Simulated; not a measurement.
# Ca2BLi4, PBE0: a self-consistent calculation at fixed positions

Program: an electronic-structure code (development build), plane waves with its own PAW datasets. The cell is a known structure type with other elements put in, at an estimated volume. It was generated, and needn't be a real material.

## Input

Lengths are in Å, energies in eV and positions fractional. Keys for the starting density, mixing and convergence are left out.

```yaml
crystal:
  lattice:
    - [4.752969, 0.0, 0.0]
    - [-2.376484, 4.116199, 0.0]
    - [-2.376484, 1.372066, 6.507261]
  atoms:
    - { symbol: Ca, position: [0.40695, 0.59305, 0.22085] }
    - { symbol: Ca, position: [0.26645, 0.73355, 0.79935] }
    - { symbol: B, position: [0.1244, 0.8756, 0.3732] }
    - { symbol: Li, position: [0.836, 0.164, 0.508] }
    - { symbol: Li, position: [0.7006, 0.2994, 0.1018] }
    - { symbol: Li, position: [0.9967, 0.0033, 0.9901] }
    - { symbol: Li, position: [0.541, 0.459, 0.623] }
kpoints:
  mp_grid: { grid: [3, 3, 2], shift: [0, 0, 0] }
magnetization:
  spin_polarized: false
scf:
  occupations: { method: fermi_dirac, width: 0.0188 }
hamiltonian:
  pseudopotentials: { kind: paw }
  xc: pbe0
basis:
  ecutwfc: 420
```

## Result

The hybrid ran on the mesh above. Its free energy and density were then corrected to a 5×5×3 mesh, by adding the change that a PBE run showed between the two meshes.

- Free energy: -4607.4415 eV per cell, -658.2059 eV per atom (its zero depends on the PAW datasets)
- Valence electrons: 35
- k-points at the start of the run: 8
- Spin: not polarised

Electrons near each atom are the smooth valence density's integral over a sphere (radii in Å: Ca 1.40, B 1.15, Li 1.40). The spheres may overlap, only waves up to 11 Å⁻¹ are summed, and the values aren't ionic charges.

| Atom | Electrons |
|---|---|
| Ca 1 | 8.52 |
| Ca 2 | 8.48 |
| B 3 | 2.23 |
| Li 4 | 2.63 |
| Li 5 | 2.72 |
| Li 6 | 2.82 |
| Li 7 | 2.62 |

Long-wave Fourier components of the smooth valence density, as its integral over the cell times exp(-iG·r), in electrons:

| h k l | d, Å | Re | Im |
|---|---|---|---|
| 0 0 1 | 6.507 | 2.51 | -1.64 |
| 0 1 0 | 4.028 | -4.38 | 7.46 |
| 1 0 0 | 4.028 | -4.38 | -7.46 |
| 1 -1 -1 | 4.028 | -4.37 | 7.45 |
| 1 -1 0 | 3.793 | -2.60 | 5.10 |
| 0 1 1 | 3.793 | -2.61 | 5.11 |
| 1 0 -1 | 3.793 | -2.61 | -5.11 |
| 0 0 2 | 3.254 | -5.87 | -0.75 |
| 1 -1 -2 | 3.147 | 2.17 | -0.63 |
| 1 0 1 | 3.147 | 2.17 | 0.62 |
| 0 1 -1 | 3.147 | 2.17 | -0.62 |
| 1 -1 1 | 2.833 | 2.10 | -4.77 |
| 0 1 2 | 2.833 | 2.09 | -4.77 |
| 1 0 -2 | 2.833 | 2.09 | 4.77 |

This state isn't known to be the ground state.
